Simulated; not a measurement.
# Mg4O4H4F4, a composed functional: a self-consistent calculation at fixed positions

Program: an electronic-structure code (development build), plane waves with its own PAW datasets. The cell is strained, with displaced atoms. It was generated, and needn't be a real material.

## Input

Lengths are in Å, energies in eV and positions fractional. Keys for the starting density, mixing and convergence are left out.

```yaml
crystal:
  lattice:
    - [10.57396, -0.015794, -0.062025]
    - [-0.00479, 3.000822, 0.061169]
    - [-0.028631, 0.093098, 4.684876]
  atoms:
    - { symbol: Mg, position: [0.147544, 0.730794, 0.533713] }
    - { symbol: Mg, position: [0.36342, 0.243265, 0.000271] }
    - { symbol: Mg, position: [0.626085, 0.744512, 0.99219] }
    - { symbol: Mg, position: [0.875833, 0.27501, 0.51058] }
    - { symbol: O, position: [0.438117, 0.660619, 0.796473] }
    - { symbol: O, position: [0.05442, 0.281188, 0.269865] }
    - { symbol: O, position: [0.946415, 0.770398, 0.731184] }
    - { symbol: O, position: [0.54535, 0.210675, 0.235135] }
    - { symbol: H, position: [0.924983, 0.767359, 0.908785] }
    - { symbol: H, position: [0.574797, 0.22585, 0.404533] }
    - { symbol: H, position: [0.420702, 0.755363, 0.603487] }
    - { symbol: H, position: [0.073043, 0.280087, 0.098291] }
    - { symbol: F, position: [0.198658, 0.220613, 0.762068] }
    - { symbol: F, position: [0.293216, 0.769806, 0.225244] }
    - { symbol: F, position: [0.710732, 0.268404, 0.759069] }
    - { symbol: F, position: [0.795976, 0.722266, 0.239038] }
kpoints:
  mp_grid: { grid: [2, 6, 4], shift: [0.0, 0.0, 0.0] }
magnetization:
  spin_polarized: false
scf:
  occupations: { method: fermi_dirac }
  lower_state_search: "off"
hamiltonian:
  pseudopotentials: { kind: paw }
  xc:
    exchange: { pbe: { weight: 1.0, kappa: 0.772, mu: 0.1608 } }
    correlation: pbe
basis:
  ecutwfc: 420
```

## Result

- Free energy: -13200.6059 eV per cell, -825.0379 eV per atom (its zero depends on the PAW datasets)
- Energy extrapolated to zero smearing: -13200.6059 eV per cell
- Valence electrons: 96
- k-points at the start of the run: 28
- Spin: not polarised

Electrons near each atom are the smooth valence density's integral over a sphere (radii in Å: Mg 1.40, O 0.95, H 0.66, F 0.96). The spheres may overlap, only waves up to 11 Å⁻¹ are summed, and the values aren't ionic charges.

| Atom | Electrons |
|---|---|
| Mg 1 | 9.65 |
| Mg 2 | 10.32 |
| Mg 3 | 9.49 |
| Mg 4 | 9.70 |
| O 5 | 5.98 |
| O 6 | 6.01 |
| O 7 | 6.02 |
| O 8 | 6.01 |
| H 9 | 1.37 |
| H 10 | 1.41 |
| H 11 | 1.09 |
| H 12 | 1.50 |
| F 13 | 6.79 |
| F 14 | 6.77 |
| F 15 | 6.74 |
| F 16 | 6.73 |

Long-wave Fourier components of the smooth valence density, as its integral over the cell times exp(-iG·r), in electrons:

| h k l | d, Å | Re | Im |
|---|---|---|---|
| 1 0 0 | 10.573 | 0.26 | -1.80 |
| 2 0 0 | 5.287 | -6.40 | 1.09 |
| 0 0 1 | 4.682 | 3.31 | 2.40 |
| 1 0 -1 | 4.300 | -23.2 | -2.60 |
| 1 0 1 | 4.262 | -22.2 | 1.03 |
| 2 0 -1 | 3.526 | -0.98 | 1.77 |
| 3 0 0 | 3.525 | -1.51 | 2.20 |
| 2 0 1 | 3.485 | -0.02 | -0.60 |
| 0 1 0 | 2.999 | -3.41 | -0.48 |
| 1 -1 0 | 2.887 | -0.60 | -1.18 |
| 1 1 0 | 2.883 | -0.41 | -2.46 |
| 3 0 -1 | 2.832 | 20.3 | -1.32 |
| 3 0 1 | 2.800 | 21.8 | -2.67 |
| 4 0 0 | 2.643 | -13.9 | 2.32 |

This state isn't known to be the ground state.
